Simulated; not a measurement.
# F6CoCs2, PBE: a self-consistent calculation at fixed positions

Program: an electronic-structure code (development build), plane waves with its own PAW datasets. The cell is a known structure type with other elements put in, at an estimated volume. It was generated, and needn't be a real material.

## Input

Lengths are in Å, energies in eV and positions fractional. Keys for the starting density, mixing and convergence are left out.

```yaml
crystal:
  lattice:
    - [3.004217, 5.203453, 0.0]
    - [-3.004217, 5.203453, 0.0]
    - [0.0, 0.0, 4.712517]
  atoms:
    - { symbol: F, position: [0.1617, 0.6766, 0.7724] }
    - { symbol: F, position: [0.1617, 0.1617, 0.7724] }
    - { symbol: F, position: [0.6766, 0.1617, 0.7724] }
    - { symbol: F, position: [0.8383, 0.3234, 0.2276] }
    - { symbol: F, position: [0.3234, 0.8383, 0.2276] }
    - { symbol: F, position: [0.8383, 0.8383, 0.2276] }
    - { symbol: Co, position: [0.0, 0.0, 0.0] }
    - { symbol: Cs, position: [0.3333, 0.3334, 0.3007] }
    - { symbol: Cs, position: [0.6667, 0.6666, 0.6993] }
kpoints:
  mp_grid: { grid: [4, 4, 4], shift: [0.0, 0.0, 0.5] }
magnetization:
  spin_polarized: false
scf:
  occupations: { method: fermi_dirac, width: 0.0188 }
  lower_state_search: "off"
hamiltonian:
  pseudopotentials: { kind: paw }
  xc: pbe
basis:
  ecutwfc: 420
```

## Result

- Free energy: -21319.8183 eV per cell, -2368.8687 eV per atom (its zero depends on the PAW datasets)
- Energy extrapolated to zero smearing: -21319.8017 eV per cell
- Valence electrons: 77
- k-points at the start of the run: 20
- Spin: not polarised

Electrons near each atom are the smooth valence density's integral over a sphere (radii in Å: F 0.96, Co 1.39, Cs 1.40). The spheres may overlap, only waves up to 11 Å⁻¹ are summed, and the values aren't ionic charges.

| Atom | Electrons |
|---|---|
| F 1 | 6.60 |
| F 2 | 6.60 |
| F 3 | 6.60 |
| F 4 | 6.60 |
| F 5 | 6.60 |
| F 6 | 6.60 |
| Co 7 | 16.65 |
| Cs 8 | 6.74 |
| Cs 9 | 6.74 |

Long-wave Fourier components of the smooth valence density, as the integral over the cell of the density times exp(-iG·r), in electrons:

| h k l | d, Å | Re | Im |
|---|---|---|---|
| 0 1 0 | 5.204 | 16.7 | 0.00 |
| 1 0 0 | 5.204 | 16.7 | 0.00 |
| 1 1 0 | 5.204 | 16.7 | 0.00 |
| 0 0 1 | 4.713 | 16.3 | 0.00 |
| 0 1 1 | 3.493 | 18.1 | 0.00 |
| 0 1 -1 | 3.493 | 12.5 | 0.00 |
| 1 0 1 | 3.493 | 18.1 | 0.00 |
| 1 0 -1 | 3.493 | 12.5 | 0.00 |
| 1 1 1 | 3.493 | 12.5 | 0.00 |
| 1 1 -1 | 3.493 | 18.1 | 0.00 |
| 1 -1 0 | 3.004 | 7.42 | 0.00 |
| 1 2 0 | 3.004 | 7.42 | 0.00 |
| 2 1 0 | 3.004 | 7.42 | 0.00 |
| 0 2 0 | 2.602 | -5.65 | 0.00 |

This state isn't known to be the ground state. Spin polarisation was switched off, and a magnetic state may lie much lower.
